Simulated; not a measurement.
# Er8In4, PBE: a self-consistent calculation at fixed positions

Program: an electronic-structure code (development build), plane waves with its own PAW datasets. The cell is a slab in vacuum. It was generated, and needn't be a real material.

## Input

Lengths are in Å, energies in eV and positions fractional. Keys for the starting density, mixing and convergence are left out.

```yaml
crystal:
  lattice:
    - [8.572956, 0.0, 0.0]
    - [-1.818619, -5.163381, 0.0]
    - [0.0, 0.0, 18.454757]
  atoms:
    - { symbol: Er, position: [0.922801, 0.091925, 0.06145] }
    - { symbol: Er, position: [0.571664, 0.422394, 0.25625] }
    - { symbol: Er, position: [0.236916, 0.210417, 0.14941] }
    - { symbol: Er, position: [0.895111, 0.603253, 0.367524] }
    - { symbol: Er, position: [0.623563, 0.438335, 0.074815] }
    - { symbol: Er, position: [0.283126, 0.791435, 0.274116] }
    - { symbol: Er, position: [0.171256, 0.703147, 0.040135] }
    - { symbol: Er, position: [0.85744, 0.042787, 0.242103] }
    - { symbol: In, position: [0.949887, 0.611554, 0.175424] }
    - { symbol: In, position: [0.604225, 0.91684, 0.385588] }
    - { symbol: In, position: [0.518951, 0.893674, 0.145179] }
    - { symbol: In, position: [0.167003, 0.218232, 0.34551] }
kpoints:
  mp_grid: { grid: [3, 4, 1], shift: [0.0, 0.5, 0.0] }
magnetization:
  spin_polarized: false
scf:
  occupations: { method: fermi_dirac }
  lower_state_search: "off"
hamiltonian:
  pseudopotentials: { kind: paw }
  xc: pbe
basis:
  ecutwfc: 420
```

## Result

- Free energy: -119079.8898 eV per cell, -9923.3241 eV per atom (its zero depends on the PAW datasets)
- Energy extrapolated to zero smearing: -119077.6709 eV per cell
- Valence electrons: 228
- k-points at the start of the run: 6
- Spin: not polarised

Electrons near each atom are the smooth valence density's integral over a sphere (radii in Å: Er 1.40, In 1.40). The spheres may overlap, only waves up to 11 Å⁻¹ are summed, and the values aren't ionic charges.

| Atom | Electrons |
|---|---|
| Er 1 | 20.03 |
| Er 2 | 19.99 |
| Er 3 | 20.06 |
| Er 4 | 19.93 |
| Er 5 | 19.98 |
| Er 6 | 20.00 |
| Er 7 | 19.98 |
| Er 8 | 20.03 |
| In 9 | 11.59 |
| In 10 | 11.34 |
| In 11 | 11.55 |
| In 12 | 11.43 |

Long-wave Fourier components of the smooth valence density, as its integral over the cell times exp(-iG·r), in electrons:

| h k l | d, Å | Re | Im |
|---|---|---|---|
| 0 0 1 | 18.455 | 52.3 | -162 |
| 0 0 2 | 9.227 | -37.4 | -33.1 |
| 1 0 0 | 8.086 | 17.1 | 4.78 |
| 1 0 1 | 7.406 | 11.0 | -15.2 |
| 1 0 -1 | 7.406 | 2.87 | -4.20 |
| 0 0 3 | 6.152 | 25.6 | -26.9 |
| 1 0 2 | 6.081 | 4.30 | 4.01 |
| 1 0 -2 | 6.081 | 21.0 | -2.49 |
| 1 -1 0 | 5.207 | 4.58 | -12.8 |
| 0 1 0 | 5.163 | 0.66 | 6.29 |
| 1 -1 1 | 5.011 | -5.68 | -8.74 |
| 1 -1 -1 | 5.011 | 14.4 | 7.40 |
| 0 1 1 | 4.972 | 2.22 | -13.0 |
| 0 1 -1 | 4.972 | -0.83 | -7.37 |

This state isn't known to be the ground state.
